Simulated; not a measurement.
# C2H4Cl2F2, PBE: a self-consistent calculation at fixed positions

Program: an electronic-structure code (development build), plane waves with its own PAW datasets. The cell is strained, with displaced atoms. It was generated, and needn't be a real material.

## Input

Lengths are in Å, energies in eV and positions fractional. Keys for the starting density, mixing and convergence are left out.

```yaml
crystal:
  lattice:
    - [6.731193, -0.009467, 0.016782]
    - [-0.005802, 4.097884, 0.024233]
    - [-1.548256, 0.030059, 4.660742]
  atoms:
    - { symbol: C, position: [0.194155, 0.860173, 0.330633] }
    - { symbol: C, position: [0.816145, 0.363245, 0.656016] }
    - { symbol: H, position: [0.138992, 0.622665, 0.313605] }
    - { symbol: H, position: [0.850609, 0.108197, 0.702599] }
    - { symbol: H, position: [0.273952, 0.892513, 0.583495] }
    - { symbol: H, position: [0.728016, 0.425149, 0.420139] }
    - { symbol: Cl, position: [0.363024, 0.011776, 0.162523] }
    - { symbol: Cl, position: [0.627012, 0.510413, 0.834944] }
    - { symbol: F, position: [0.008209, 0.030807, 0.272385] }
    - { symbol: F, position: [0.973432, 0.539493, 0.714722] }
kpoints:
  mp_grid: { grid: [3, 5, 4], shift: [0.0, 0.5, 0.0] }
magnetization:
  spin_polarized: false
scf:
  occupations: { method: fermi_dirac }
  lower_state_search: "off"
hamiltonian:
  pseudopotentials: { kind: paw }
  xc: pbe
basis:
  ecutwfc: 420
```

## Result

- Free energy: -4340.5088 eV per cell, -434.0509 eV per atom (its zero depends on the PAW datasets)
- Energy extrapolated to zero smearing: -4340.5088 eV per cell
- Valence electrons: 40
- k-points at the start of the run: 31
- Spin: not polarised

Electrons near each atom are the smooth valence density's integral over a sphere (radii in Å: C 1.06, H 0.66, Cl 1.28, F 0.96). The spheres may overlap, only waves up to 11 Å⁻¹ are summed, and the values aren't ionic charges.

| Atom | Electrons |
|---|---|
| C 1 | 4.76 |
| C 2 | 5.21 |
| H 3 | 0.95 |
| H 4 | 0.90 |
| H 5 | 0.77 |
| H 6 | 0.82 |
| Cl 7 | 6.41 |
| Cl 8 | 6.29 |
| F 9 | 6.82 |
| F 10 | 6.99 |

Long-wave Fourier components of the smooth valence density, as its integral over the cell times exp(-iG·r), in electrons:

| h k l | d, Å | Re | Im |
|---|---|---|---|
| 1 0 0 | 6.393 | 8.38 | 0.49 |
| 0 0 1 | 4.664 | -2.05 | -0.16 |
| 1 0 -1 | 4.497 | 5.85 | -0.03 |
| 0 1 0 | 4.098 | 0.00 | 0.49 |
| 1 1 0 | 3.451 | 4.70 | -10.3 |
| 1 -1 0 | 3.448 | -4.12 | -10.7 |
| 1 0 1 | 3.308 | -16.0 | -0.70 |
| 2 0 0 | 3.197 | 4.98 | 1.37 |
| 2 0 -1 | 3.133 | 0.61 | -0.67 |
| 0 1 1 | 3.097 | 1.34 | -17.8 |
| 0 1 -1 | 3.060 | -0.02 | 17.3 |
| 1 -1 -1 | 3.045 | 2.52 | 6.12 |
| 1 1 -1 | 3.013 | -2.08 | 6.42 |
| 1 1 1 | 2.585 | -2.02 | -6.87 |

This state isn't known to be the ground state.
